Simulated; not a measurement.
# Tm2As2Te2, PBE: a self-consistent calculation at fixed positions

Program: an electronic-structure code (development build), plane waves with its own PAW datasets. The cell is a known structure type with other elements put in, then strained and with its atoms displaced. It was generated, and needn't be a real material.

## Input

Lengths are in Å, energies in eV and positions fractional. Keys for the starting density, mixing and convergence are left out.

```yaml
crystal:
  lattice:
    - [0.037342, 5.673689, -0.039521]
    - [3.605381, 0.025418, 0.01467]
    - [1.795096, 2.897717, -6.588141]
  atoms:
    - { symbol: Tm, position: [0.144531, 0.639614, 0.735295] }
    - { symbol: Tm, position: [0.842845, 0.420275, 0.221685] }
    - { symbol: As, position: [0.252283, 0.018998, 0.002539] }
    - { symbol: As, position: [0.729153, 0.938779, 0.022692] }
    - { symbol: Te, position: [0.292712, 0.302284, 0.435194] }
    - { symbol: Te, position: [0.749649, 0.761056, 0.558682] }
kpoints:
  mp_grid: { grid: [4, 5, 3], shift: [0.0, 0.0, 0.5] }
magnetization:
  spin_polarized: false
scf:
  occupations: { method: fermi_dirac }
  lower_state_search: "off"
hamiltonian:
  pseudopotentials: { kind: paw }
  xc: pbe
basis:
  ecutwfc: 420
```

## Result

- Free energy: -49496.4580 eV per cell, -8249.4097 eV per atom (its zero depends on the PAW datasets)
- Energy extrapolated to zero smearing: -49496.1388 eV per cell
- Valence electrons: 108
- k-points at the start of the run: 31
- Spin: not polarised

Electrons near each atom are the smooth valence density's integral over a sphere (radii in Å: Tm 1.40, As 1.40, Te 1.40). The spheres may overlap, only waves up to 11 Å⁻¹ are summed, and the values aren't ionic charges.

| Atom | Electrons |
|---|---|
| Tm 1 | 21.18 |
| Tm 2 | 21.32 |
| As 3 | 13.96 |
| As 4 | 14.23 |
| Te 5 | 14.30 |
| Te 6 | 14.18 |

Long-wave Fourier components of the smooth valence density, as its integral over the cell times exp(-iG·r), in electrons:

| h k l | d, Å | Re | Im |
|---|---|---|---|
| 0 0 1 | 6.575 | 2.86 | -2.43 |
| 1 0 1 | 5.236 | 25.9 | 6.53 |
| 1 0 0 | 5.182 | 17.7 | 1.30 |
| 1 0 2 | 3.493 | -2.82 | -6.74 |
| 0 1 0 | 3.484 | -7.47 | 8.33 |
| 0 1 1 | 3.470 | -6.52 | 3.33 |
| 1 0 -1 | 3.445 | -19.2 | 0.61 |
| 0 0 2 | 3.288 | 3.46 | -11.7 |
| 1 1 1 | 3.062 | -18.8 | -6.01 |
| 1 -1 0 | 3.024 | -7.21 | -6.00 |
| 2 0 1 | 2.836 | 25.7 | 1.01 |
| 0 1 -1 | 2.796 | 43.3 | -3.75 |
| 1 1 2 | 2.776 | -22.8 | 3.81 |
| 1 1 0 | 2.775 | -19.9 | 4.13 |

This state isn't known to be the ground state.
